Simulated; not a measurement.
# Pb2Sb2O4Cl2, r2SCAN: a self-consistent calculation at fixed positions

Program: an electronic-structure code (development build), plane waves with its own PAW datasets. The cell is disordered. It was generated, and needn't be a real material.

## Input

Lengths are in Å, energies in eV and positions fractional. Keys for the starting density, mixing and convergence are left out.

```yaml
crystal:
  lattice:
    - [6.382103, -0.062597, -0.144859]
    - [-0.972849, 5.283107, -1.398676]
    - [-1.191039, -0.374579, 6.039706]
  atoms:
    - { symbol: Pb, position: [0.307779, 0.538604, 0.6788] }
    - { symbol: Pb, position: [0.026137, 0.071193, 0.204982] }
    - { symbol: Sb, position: [0.700446, 0.51816, 0.06477] }
    - { symbol: Sb, position: [0.907993, 0.177186, 0.728139] }
    - { symbol: O, position: [0.139281, 0.690096, 0.329786] }
    - { symbol: O, position: [0.401803, 0.046831, 0.762574] }
    - { symbol: O, position: [0.290693, 0.444559, 0.124861] }
    - { symbol: O, position: [0.942213, 0.704713, 0.567264] }
    - { symbol: Cl, position: [0.528511, 0.811544, 0.415329] }
    - { symbol: Cl, position: [0.59758, 0.325626, 0.417412] }
kpoints:
  mp_grid: { grid: [3, 4, 3], shift: [0.0, 0.0, 0.0] }
magnetization:
  spin_polarized: false
scf:
  occupations: { method: gaussian, width: 0.2717 }
  lower_state_search: "off"
hamiltonian:
  pseudopotentials: { kind: paw }
  xc: r2scan
basis:
  ecutwfc: 500
```

## Result

- Free energy: -41267.1369 eV per cell, -4126.7137 eV per atom (its zero depends on the PAW datasets)
- Energy extrapolated to zero smearing: -41267.0361 eV per cell
- Valence electrons: 96
- k-points at the start of the run: 19
- Spin: not polarised

Electrons near each atom are the smooth valence density's integral over a sphere (radii in Å: Pb 1.40, Sb 1.40, O 0.95, Cl 1.28). The spheres may overlap, only waves up to 11 Å⁻¹ are summed, and the values aren't ionic charges.

| Atom | Electrons |
|---|---|
| Pb 1 | 11.81 |
| Pb 2 | 11.82 |
| Sb 3 | 12.74 |
| Sb 4 | 12.79 |
| O 5 | 5.33 |
| O 6 | 5.34 |
| O 7 | 5.38 |
| O 8 | 5.35 |
| Cl 9 | 6.16 |
| Cl 10 | 6.19 |

Long-wave Fourier components of the smooth valence density, as its integral over the cell times exp(-iG·r), in electrons:

| h k l | d, Å | Re | Im |
|---|---|---|---|
| 1 0 0 | 6.034 | 6.17 | -0.31 |
| 0 0 1 | 5.704 | -5.39 | 0.16 |
| 0 1 0 | 5.171 | -11.2 | -4.52 |
| 1 0 -1 | 4.876 | -1.79 | 7.65 |
| 0 1 -1 | 4.646 | -11.6 | -9.96 |
| 1 -1 0 | 4.531 | 7.65 | 6.95 |
| 1 -1 1 | 3.682 | -0.90 | -15.1 |
| 1 1 -1 | 3.681 | 3.87 | -10.9 |
| 1 0 1 | 3.667 | 1.26 | 3.34 |
| 1 1 0 | 3.513 | 17.8 | -2.81 |
| 1 -1 -1 | 3.428 | 21.3 | 4.92 |
| 0 1 1 | 3.334 | 1.83 | -4.92 |
| 2 0 -1 | 3.038 | 15.1 | -1.72 |
| 2 0 0 | 3.017 | 2.62 | 5.95 |

This state isn't known to be the ground state.
